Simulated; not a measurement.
# Ni2Yb2In4, PBE +U: a self-consistent calculation at fixed positions

Program: an electronic-structure code (development build), plane waves with its own PAW datasets. The cell matches entry 1537001 of the Crystallography Open Database, at 1.014 times its volume per atom.

## Input

Lengths are in Å, energies in eV and positions fractional. Keys for the starting density, mixing and convergence are left out.

```yaml
crystal:
  lattice:
    - [2.16370332, 5.18983335, 0.0]
    - [2.16370332, -5.18983335, 0.0]
    - [0.0, 0.0, -7.6174495]
  atoms:
    - { symbol: Ni, position: [0.78122, 0.21878, 0.75] }
    - { symbol: Ni, position: [0.21878, 0.78122, 0.25] }
    - { symbol: Yb, position: [0.06221, 0.93779, 0.75] }
    - { symbol: Yb, position: [0.93779, 0.06221, 0.25] }
    - { symbol: In, position: [0.35197, 0.64803, 0.94763] }
    - { symbol: In, position: [0.64803, 0.35197, 0.44763] }
    - { symbol: In, position: [0.64803, 0.35197, 0.05237] }
    - { symbol: In, position: [0.35197, 0.64803, 0.55237] }
kpoints:
  mp_grid: { grid: [5, 5, 3], shift: [0.0, 0.0, 0.0] }
magnetization:
  spin_polarized: true
scf:
  occupations: { method: fermi_dirac }
hamiltonian:
  pseudopotentials: { kind: paw }
  xc: pbe
  hubbard:
    projectors: atomic
    sites:
      - { species: Ni, l: d, u_eff: 1.16 }
      - { species: Yb, l: f, u_eff: 5.98 }
basis:
  ecutwfc: 420
```

## Result

- Free energy: -61662.4002 eV per cell, -7707.8000 eV per atom (its zero depends on the PAW datasets)
- Energy extrapolated to zero smearing: -61662.3393 eV per cell
- Valence electrons: 136
- k-points at the start of the run: 18
- Spin: collinear, with every site's spin moment under 0.01 μB

Electrons near each atom are the smooth valence density's integral over a sphere (radii in Å: Ni 1.38, Yb 1.40, In 1.40). The spheres may overlap, only waves up to 11 Å⁻¹ are summed, and the values aren't ionic charges.

| Atom | Electrons |
|---|---|
| Ni 1 | 17.63 |
| Ni 2 | 17.63 |
| Yb 3 | 22.12 |
| Yb 4 | 22.12 |
| In 5 | 11.56 |
| In 6 | 11.56 |
| In 7 | 11.56 |
| In 8 | 11.56 |

Long-wave Fourier components of the smooth valence density, as its integral over the cell times exp(-iG·r), in electrons:

| h k l | d, Å | Re | Im |
|---|---|---|---|
| 1 -1 0 | 5.190 | -12.9 | 0.00 |
| 1 -1 1 | 4.289 | 3.52 | 0.00 |
| 1 -1 -1 | 4.289 | -3.52 | 0.00 |
| 0 1 0 | 3.994 | 18.7 | 0.00 |
| 1 0 0 | 3.994 | 18.7 | 0.00 |
| 0 0 2 | 3.809 | -38.8 | 0.00 |
| 0 1 1 | 3.537 | 6.18 | 0.00 |
| 0 1 -1 | 3.537 | -6.18 | 0.00 |
| 1 0 1 | 3.537 | -6.18 | 0.00 |
| 1 0 -1 | 3.537 | 6.18 | 0.00 |
| 1 -1 2 | 3.071 | -5.18 | 0.00 |
| 1 -1 -2 | 3.071 | -5.18 | 0.00 |
| 0 1 2 | 2.756 | -47.3 | 0.00 |
| 0 1 -2 | 2.756 | -47.3 | 0.00 |

This state isn't known to be the ground state.
